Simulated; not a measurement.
# S4Tl3Gd, PBE +U: a self-consistent calculation at fixed positions

Program: an electronic-structure code (development build), plane waves with its own PAW datasets. The cell is a known structure type with other elements put in, at an estimated volume. It was generated, and needn't be a real material.

## Input

Lengths are in Å, energies in eV and positions fractional. Keys for the starting density, mixing and convergence are left out.

```yaml
crystal:
  lattice:
    - [-3.93261957, 3.93261957, 3.93261957]
    - [3.93261957, -3.93261957, 3.93261957]
    - [3.93261957, 3.93261957, -3.93261957]
  atoms:
    - { symbol: S, position: [0.36, 0.36, 0.36] }
    - { symbol: S, position: [0.64, 0.0, 0.0] }
    - { symbol: S, position: [0.0, 0.0, 0.64] }
    - { symbol: S, position: [0.0, 0.64, 0.0] }
    - { symbol: Tl, position: [0.0, 0.5, 0.5] }
    - { symbol: Tl, position: [0.5, 0.0, 0.5] }
    - { symbol: Tl, position: [0.5, 0.5, 0.0] }
    - { symbol: Gd, position: [0.0, 0.0, 0.0] }
kpoints:
  mp_grid: { grid: [3, 3, 3], shift: [0.5, 0.5, 0.5] }
magnetization:
  spin_polarized: true
scf:
  occupations: { method: methfessel_paxton, width: 0.0118 }
hamiltonian:
  pseudopotentials: { kind: paw }
  xc: pbe
  hubbard:
    projectors: all-electron-ortho-atomic
    sites: [{ species: Gd, l: f, u_eff: 2.26 }]
basis:
  ecutwfc: 420
```

## Result

- Free energy: -47276.1988 eV per cell, -5909.5249 eV per atom (its zero depends on the PAW datasets)
- Energy extrapolated to zero smearing: -47276.1986 eV per cell
- Valence electrons: 81
- k-points at the start of the run: 4
- Spin: collinear
- Total spin moment of the cell: about 8.0 μB

Electrons near each atom are the smooth valence density's integral over a sphere (radii in Å: S 1.32, Tl 1.40, Gd 1.40). The spheres may overlap, only waves up to 11 Å⁻¹ are summed, and the values aren't ionic charges. The spin moments are the program's own, from other spheres that don't overlap.

| Atom | Electrons | Spin moment, μB |
|---|---|---|
| S 1 | 5.22 | 0.12 |
| S 2 | 5.22 | 0.12 |
| S 3 | 5.22 | 0.12 |
| S 4 | 5.22 | 0.12 |
| Tl 5 | 11.10 | 0.03 |
| Tl 6 | 11.10 | 0.03 |
| Tl 7 | 11.10 | 0.03 |
| Gd 8 | 16.11 | 6.89 |

Eigenvalues of the Hubbard occupation matrices (spin up; spin down):

- Gd 8 4f: 1.00 1.00 1.00 1.00 1.00 1.00 1.00; 0.01 0.01 0.01 0.01 0.01 0.01 0.02

Long-wave Fourier components of the smooth valence density, as its integral over the cell times exp(-iG·r), in electrons:

| h k l | d, Å | Re | Im |
|---|---|---|---|
| 0 0 1 | 5.562 | 7.89 | 0.00 |
| 0 1 0 | 5.562 | 7.89 | 0.00 |
| 0 1 -1 | 5.562 | 7.89 | 0.00 |
| 1 0 0 | 5.562 | 7.89 | 0.00 |
| 1 0 -1 | 5.562 | 7.89 | 0.00 |
| 1 -1 0 | 5.562 | 7.89 | 0.00 |
| 1 -1 -1 | 3.933 | 29.1 | 0.00 |
| 1 1 -1 | 3.933 | 29.1 | 0.00 |
| 1 -1 1 | 3.933 | 29.1 | 0.00 |
| 1 0 -2 | 3.211 | 2.26 | 7.46 |
| 1 -2 0 | 3.211 | 2.26 | 7.46 |
| 2 -1 -1 | 3.211 | 2.26 | -7.46 |
| 0 1 1 | 3.211 | 2.26 | 7.46 |
| 0 1 -2 | 3.211 | 2.26 | 7.46 |

This state isn't known to be the ground state.
